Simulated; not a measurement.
# Sb2Tm2, PBE: a self-consistent calculation at fixed positions

Program: an electronic-structure code (development build), plane waves with its own PAW datasets. The cell is strained, with displaced atoms. It was generated, and needn't be a real material.

## Input

Lengths are in Å, energies in eV and positions fractional. Keys for the starting density, mixing and convergence are left out.

```yaml
crystal:
  lattice:
    - [-3.08066, 6.347668, 3.215006]
    - [3.116201, 0.054517, 3.141512]
    - [3.178537, 3.226682, -0.007819]
  atoms:
    - { symbol: Sb, position: [0.02636, 0.065978, 0.944858], spin: 0.0 }
    - { symbol: Sb, position: [0.496574, 0.524563, 0.967233], spin: 0.0 }
    - { symbol: Tm, position: [0.247143, 0.778016, 0.529912], spin: 2.0 }
    - { symbol: Tm, position: [0.751415, 0.209206, 0.489386], spin: -2.0 }
kpoints:
  mp_grid: { grid: [3, 5, 5], shift: [0.0, 0.0, 0.0] }
magnetization:
  spin_polarized: true
scf:
  occupations: { method: fermi_dirac }
hamiltonian:
  pseudopotentials: { kind: paw }
  xc: pbe
basis:
  ecutwfc: 420
```

## Result

- Free energy: -38795.5919 eV per cell, -9698.8980 eV per atom (its zero depends on the PAW datasets)
- Energy extrapolated to zero smearing: -38795.3632 eV per cell
- Valence electrons: 76
- k-points at the start of the run: 38
- Spin: collinear
- Total spin moment of the cell: about 0.0 μB

Electrons near each atom are the smooth valence density's integral over a sphere (radii in Å: Sb 1.40, Tm 1.40). The spheres may overlap, only waves up to 11 Å⁻¹ are summed, and the values aren't ionic charges. The spin moments are the program's own, from other spheres that don't overlap.

| Atom | Electrons | Spin moment, μB |
|---|---|---|
| Sb 1 | 13.24 | 0.00 |
| Sb 2 | 13.23 | -0.01 |
| Tm 3 | 20.81 | 1.47 |
| Tm 4 | 20.73 | -1.43 |

Long-wave Fourier components of the smooth valence density, as its integral over the cell times exp(-iG·r), in electrons:

| h k l | d, Å | Re | Im |
|---|---|---|---|
| 1 0 0 | 7.298 | 0.39 | -2.55 |
| 1 0 1 | 3.857 | 4.16 | -0.70 |
| 0 1 1 | 3.807 | -11.9 | -1.05 |
| 0 1 0 | 3.782 | 6.81 | -2.33 |
| 0 0 1 | 3.689 | -14.5 | 7.80 |
| 1 1 1 | 3.676 | -12.4 | -1.13 |
| 2 0 0 | 3.649 | -14.5 | -3.25 |
| 1 -1 0 | 3.593 | -13.5 | 5.53 |
| 2 0 1 | 3.186 | 50.6 | 0.78 |
| 1 1 0 | 3.163 | 48.5 | -4.92 |
| 1 -1 -1 | 3.138 | 48.5 | -0.42 |
| 2 1 1 | 2.929 | 9.06 | -4.33 |
| 1 0 -1 | 2.920 | -5.32 | -2.93 |
| 2 -1 0 | 2.856 | -7.23 | -0.74 |

This state isn't known to be the ground state. An open f shell has many self-consistent states, and a run often ends in a higher one.
